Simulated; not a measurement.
# Au8Hf4, r2SCAN: a self-consistent calculation at fixed positions

Program: an electronic-structure code (development build), plane waves with its own PAW datasets. The cell is a known structure type with other elements put in, at an estimated volume. It was generated, and needn't be a real material.

## Input

Lengths are in Å, energies in eV and positions fractional. Keys for the starting density, mixing and convergence are left out.

```yaml
crystal:
  lattice:
    - [5.544967, 0.0, 0.0]
    - [-2.772483, 4.802085, 0.0]
    - [0.0, 0.0, 8.999891]
  atoms:
    - { symbol: Au, position: [0.833, 0.666, 0.25] }
    - { symbol: Au, position: [0.167, 0.833, 0.75] }
    - { symbol: Au, position: [0.334, 0.167, 0.25] }
    - { symbol: Au, position: [0.167, 0.334, 0.75] }
    - { symbol: Au, position: [0.833, 0.167, 0.25] }
    - { symbol: Au, position: [0.666, 0.833, 0.75] }
    - { symbol: Au, position: [0.0, 0.0, 0.0] }
    - { symbol: Au, position: [0.0, 0.0, 0.5] }
    - { symbol: Hf, position: [0.3333, 0.6667, 0.0625] }
    - { symbol: Hf, position: [0.6666, 0.3333, 0.5625] }
    - { symbol: Hf, position: [0.3333, 0.6667, 0.4375] }
    - { symbol: Hf, position: [0.6667, 0.3334, 0.9375] }
kpoints:
  mp_grid: { grid: [4, 4, 2], shift: [0.0, 0.0, 0.5] }
magnetization:
  spin_polarized: false
scf:
  occupations: { method: fermi_dirac, width: 0.0408 }
  lower_state_search: "off"
hamiltonian:
  pseudopotentials: { kind: paw }
  xc: r2scan
basis:
  ecutwfc: 500
```

## Result

- Free energy: -168241.1723 eV per cell, -14020.0977 eV per atom (its zero depends on the PAW datasets)
- Energy extrapolated to zero smearing: -168241.1256 eV per cell
- Valence electrons: 256
- k-points at the start of the run: 10
- Spin: not polarised

Electrons near each atom are the smooth valence density's integral over a sphere (radii in Å: Au 1.40, Hf 1.40). The spheres may overlap, only waves up to 11 Å⁻¹ are summed, and the values aren't ionic charges.

| Atom | Electrons |
|---|---|
| Au 1 | 17.97 |
| Au 2 | 17.97 |
| Au 3 | 17.97 |
| Au 4 | 17.97 |
| Au 5 | 17.97 |
| Au 6 | 17.97 |
| Au 7 | 17.97 |
| Au 8 | 17.97 |
| Hf 9 | 23.60 |
| Hf 10 | 23.60 |
| Hf 11 | 23.60 |
| Hf 12 | 23.60 |

Long-wave Fourier components of the smooth valence density, as its integral over the cell times exp(-iG·r), in electrons:

| h k l | d, Å | Re | Im |
|---|---|---|---|
| 0 1 0 | 4.802 | 3.19 | 0.01 |
| 1 0 0 | 4.802 | 3.19 | -0.01 |
| 1 -1 0 | 4.802 | 3.17 | -0.01 |
| 0 0 2 | 4.500 | -0.87 | 0.00 |
| 0 1 1 | 4.237 | 1.69 | 0.00 |
| 0 1 -1 | 4.237 | -1.71 | 0.01 |
| 1 0 1 | 4.237 | -1.69 | 0.00 |
| 1 0 -1 | 4.237 | 1.71 | 0.01 |
| 1 -1 1 | 4.237 | 1.70 | 0.01 |
| 1 -1 -1 | 4.237 | -1.70 | -0.01 |
| 0 1 2 | 3.284 | -12.9 | 0.00 |
| 0 1 -2 | 3.284 | -12.9 | 0.01 |
| 1 0 2 | 3.284 | -12.9 | 0.00 |
| 1 0 -2 | 3.284 | -12.9 | -0.01 |

This state isn't known to be the ground state.
